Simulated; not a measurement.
# DyGe6Mn6, PBE: a self-consistent calculation at fixed positions

Program: an electronic-structure code (development build), plane waves with its own PAW datasets. The cell is strained, with displaced atoms. It was generated, and needn't be a real material.

## Input

Lengths are in Å, energies in eV and positions fractional. Keys for the starting density, mixing and convergence are left out.

```yaml
crystal:
  lattice:
    - [2.648504, 4.311719, -0.033198]
    - [-2.755388, 4.373429, -0.031176]
    - [-0.003165, -0.058176, 8.258164]
  atoms:
    - { symbol: Dy, position: [0.000894, 0.001264, 0.003872] }
    - { symbol: Ge, position: [0.325966, 0.335202, 0.496296] }
    - { symbol: Ge, position: [0.67158, 0.664416, 0.498644] }
    - { symbol: Ge, position: [0.330569, 0.341108, 0.997083] }
    - { symbol: Ge, position: [0.671061, 0.669589, 0.999625] }
    - { symbol: Ge, position: [0.00537, 0.001806, 0.343039] }
    - { symbol: Ge, position: [0.994866, 0.997785, 0.657959] }
    - { symbol: Mn, position: [0.492316, 0.503736, 0.251803] }
    - { symbol: Mn, position: [0.489003, 0.003665, 0.247187] }
    - { symbol: Mn, position: [0.987033, 0.511183, 0.254107] }
    - { symbol: Mn, position: [0.000866, 0.50146, 0.754779] }
    - { symbol: Mn, position: [0.496007, 0.003171, 0.750409] }
    - { symbol: Mn, position: [0.494942, 0.502402, 0.750953] }
kpoints:
  mp_grid: { grid: [4, 4, 2], shift: [0.5, 0.5, 0.5] }
magnetization:
  spin_polarized: false
scf:
  occupations: { method: fermi_dirac }
  lower_state_search: "off"
hamiltonian:
  pseudopotentials: { kind: paw }
  xc: pbe
basis:
  ecutwfc: 420
```

## Result

- Free energy: -59766.4571 eV per cell, -4597.4198 eV per atom (its zero depends on the PAW datasets)
- Energy extrapolated to zero smearing: -59765.7738 eV per cell
- Valence electrons: 194
- k-points at the start of the run: 16
- Spin: not polarised

Electrons near each atom are the smooth valence density's integral over a sphere (radii in Å: Dy 1.40, Ge 1.40, Mn 1.40). The spheres may overlap, only waves up to 11 Å⁻¹ are summed, and the values aren't ionic charges.

| Atom | Electrons |
|---|---|
| Dy 1 | 18.02 |
| Ge 2 | 13.08 |
| Ge 3 | 13.08 |
| Ge 4 | 13.24 |
| Ge 5 | 13.24 |
| Ge 6 | 13.04 |
| Ge 7 | 13.00 |
| Mn 8 | 14.84 |
| Mn 9 | 14.75 |
| Mn 10 | 14.81 |
| Mn 11 | 14.79 |
| Mn 12 | 14.73 |
| Mn 13 | 14.82 |

Long-wave Fourier components of the smooth valence density, as its integral over the cell times exp(-iG·r), in electrons:

| h k l | d, Å | Re | Im |
|---|---|---|---|
| 0 0 1 | 8.258 | 4.38 | -0.55 |
| 0 1 0 | 4.637 | -9.84 | 1.25 |
| 1 0 0 | 4.539 | -8.03 | -1.38 |
| 1 1 0 | 4.341 | -9.87 | 0.07 |
| 0 0 2 | 4.129 | -22.0 | 1.92 |
| 0 1 -1 | 4.055 | 2.51 | 0.54 |
| 0 1 1 | 4.031 | 3.65 | -0.06 |
| 1 0 -1 | 3.992 | 2.67 | 0.29 |
| 1 0 1 | 3.964 | 2.09 | -0.26 |
| 1 1 -1 | 3.866 | 4.30 | 0.58 |
| 1 1 1 | 3.820 | 1.14 | 0.07 |
| 0 1 -2 | 3.094 | 5.53 | 2.46 |
| 0 1 2 | 3.073 | 6.84 | -3.58 |
| 1 0 -2 | 3.067 | 6.67 | 0.89 |

This state isn't known to be the ground state.
